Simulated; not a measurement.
# K2CaC2O6, r2SCAN: a self-consistent calculation at fixed positions

Program: an electronic-structure code (development build), plane waves with its own PAW datasets. The cell is a slab in vacuum. It was generated, and needn't be a real material.

## Input

Lengths are in Å, energies in eV and positions fractional. Keys for the starting density, mixing and convergence are left out.

```yaml
crystal:
  lattice:
    - [6.95503, 0.0, 0.0]
    - [0.118035, 5.612579, 0.0]
    - [0.0, 0.0, 13.941525]
  atoms:
    - { symbol: K, position: [0.906832, 0.374019, 0.263886] }
    - { symbol: K, position: [0.604929, 0.86612, 0.221732] }
    - { symbol: Ca, position: [0.085381, 0.819134, 0.087105] }
    - { symbol: C, position: [0.811771, 0.362164, 0.040985] }
    - { symbol: C, position: [0.384774, 0.36446, 0.144748] }
    - { symbol: O, position: [0.020563, 0.849686, 0.258204] }
    - { symbol: O, position: [0.857624, 0.554366, 0.074084] }
    - { symbol: O, position: [0.853074, 0.141105, 0.084576] }
    - { symbol: O, position: [0.47169, 0.371172, 0.229995] }
    - { symbol: O, position: [0.340159, 0.557283, 0.100736] }
    - { symbol: O, position: [0.338258, 0.147982, 0.099702] }
kpoints:
  mp_grid: { grid: [3, 3, 1], shift: [0.0, 0.0, 0.0] }
magnetization:
  spin_polarized: false
scf:
  occupations: { method: fermi_dirac }
  lower_state_search: "off"
hamiltonian:
  pseudopotentials: { kind: paw }
  xc: r2scan
basis:
  ecutwfc: 500
```

## Result

- Free energy: -8820.5206 eV per cell, -801.8655 eV per atom (its zero depends on the PAW datasets)
- Energy extrapolated to zero smearing: -8820.3853 eV per cell
- Valence electrons: 72
- k-points at the start of the run: 5
- Spin: not polarised

Electrons near each atom are the smooth valence density's integral over a sphere (radii in Å: K 1.40, Ca 1.40, C 1.06, O 0.95). The spheres may overlap, only waves up to 11 Å⁻¹ are summed, and the values aren't ionic charges.

| Atom | Electrons |
|---|---|
| K 1 | 7.81 |
| K 2 | 7.81 |
| Ca 3 | 8.45 |
| C 4 | 4.81 |
| C 5 | 5.38 |
| O 6 | 5.40 |
| O 7 | 6.00 |
| O 8 | 5.71 |
| O 9 | 5.84 |
| O 10 | 5.97 |
| O 11 | 5.74 |

Long-wave Fourier components of the smooth valence density, as its integral over the cell times exp(-iG·r), in electrons:

| h k l | d, Å | Re | Im |
|---|---|---|---|
| 0 0 1 | 13.941 | 35.6 | -50.8 |
| 0 0 2 | 6.971 | -10.7 | -35.5 |
| 1 0 0 | 6.954 | 7.25 | 2.90 |
| 1 0 1 | 6.223 | 6.31 | -3.90 |
| 1 0 -1 | 6.223 | 1.98 | 0.92 |
| 0 1 0 | 5.613 | -5.06 | -1.83 |
| 0 1 1 | 5.207 | -3.56 | 1.42 |
| 0 1 -1 | 5.207 | -2.21 | -4.06 |
| 1 0 2 | 4.923 | 0.36 | -2.49 |
| 1 0 -2 | 4.923 | 10.4 | -3.67 |
| 0 0 3 | 4.647 | -6.43 | -8.55 |
| 1 1 0 | 4.413 | 6.01 | 5.46 |
| 0 1 2 | 4.372 | -1.36 | 0.73 |
| 0 1 -2 | 4.372 | -0.22 | -2.44 |

This state isn't known to be the ground state.
